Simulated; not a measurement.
# Zr3Co3C3, r2SCAN: a self-consistent calculation at fixed positions

Program: an electronic-structure code (development build), plane waves with its own PAW datasets. The cell is a known structure type with other elements put in, then strained and with its atoms displaced. It was generated, and needn't be a real material.

## Input

Lengths are in Å, energies in eV and positions fractional. Keys for the starting density, mixing and convergence are left out.

```yaml
crystal:
  lattice:
    - [5.93182, 0.023195, -0.023937]
    - [-2.945823, 5.226797, -0.049544]
    - [-0.011983, -0.035559, 3.076006]
  atoms:
    - { symbol: Zr, position: [0.597265, 0.985231, 0.548343] }
    - { symbol: Zr, position: [0.395345, 0.384474, 0.520702] }
    - { symbol: Zr, position: [0.011292, 0.608405, 0.482774] }
    - { symbol: Co, position: [0.990068, 0.988944, 0.512781] }
    - { symbol: C, position: [0.276437, 0.002393, 0.0023] }
    - { symbol: C, position: [0.72382, 0.723084, 0.003192] }
    - { symbol: C, position: [0.004149, 0.274238, 0.976846] }
    - { symbol: Co, position: [0.330891, 0.65747, 0.993742] }
    - { symbol: Co, position: [0.679184, 0.340828, 0.015906] }
kpoints:
  mp_grid: { grid: [4, 4, 6], shift: [0.5, 0.0, 0.0] }
magnetization:
  spin_polarized: false
scf:
  occupations: { method: fermi_dirac }
  lower_state_search: "off"
hamiltonian:
  pseudopotentials: { kind: paw }
  xc: r2scan
total_charge: 1
basis:
  ecutwfc: 500
```

## Result

- Free energy: -28750.2250 eV per cell, -3194.4694 eV per atom (its zero depends on the PAW datasets)
- Energy extrapolated to zero smearing: -28750.1807 eV per cell
- Valence electrons: 98
- k-points at the start of the run: 48
- Spin: not polarised

Electrons near each atom are the smooth valence density's integral over a sphere (radii in Å: Zr 1.40, Co 1.39, C 1.06). The spheres may overlap, only waves up to 11 Å⁻¹ are summed, and the values aren't ionic charges.

| Atom | Electrons |
|---|---|
| Zr 1 | 10.56 |
| Zr 2 | 10.54 |
| Zr 3 | 10.62 |
| Co 4 | 17.33 |
| C 5 | 3.65 |
| C 6 | 3.66 |
| C 7 | 3.64 |
| Co 8 | 17.92 |
| Co 9 | 17.75 |

Long-wave Fourier components of the smooth valence density, as its integral over the cell times exp(-iG·r), in electrons:

| h k l | d, Å | Re | Im |
|---|---|---|---|
| 0 1 0 | 5.237 | -4.07 | 1.46 |
| 1 0 0 | 5.178 | -2.20 | 0.32 |
| 1 -1 0 | 5.145 | -2.84 | 0.50 |
| 0 0 1 | 3.075 | 1.98 | 2.53 |
| 1 1 0 | 3.019 | 26.3 | 8.55 |
| 1 -2 0 | 2.999 | 28.3 | 6.93 |
| 2 -1 0 | 2.966 | 26.5 | -7.67 |
| 0 1 -1 | 2.679 | -20.0 | -3.90 |
| 1 0 -1 | 2.666 | -19.3 | 0.99 |
| 1 -1 1 | 2.645 | -22.2 | 1.87 |
| 1 -1 -1 | 2.634 | -16.2 | -0.59 |
| 0 1 1 | 2.625 | -20.8 | 1.57 |
| 1 0 1 | 2.623 | -17.4 | -0.64 |
| 0 2 0 | 2.619 | 6.76 | 2.39 |

This state isn't known to be the ground state.
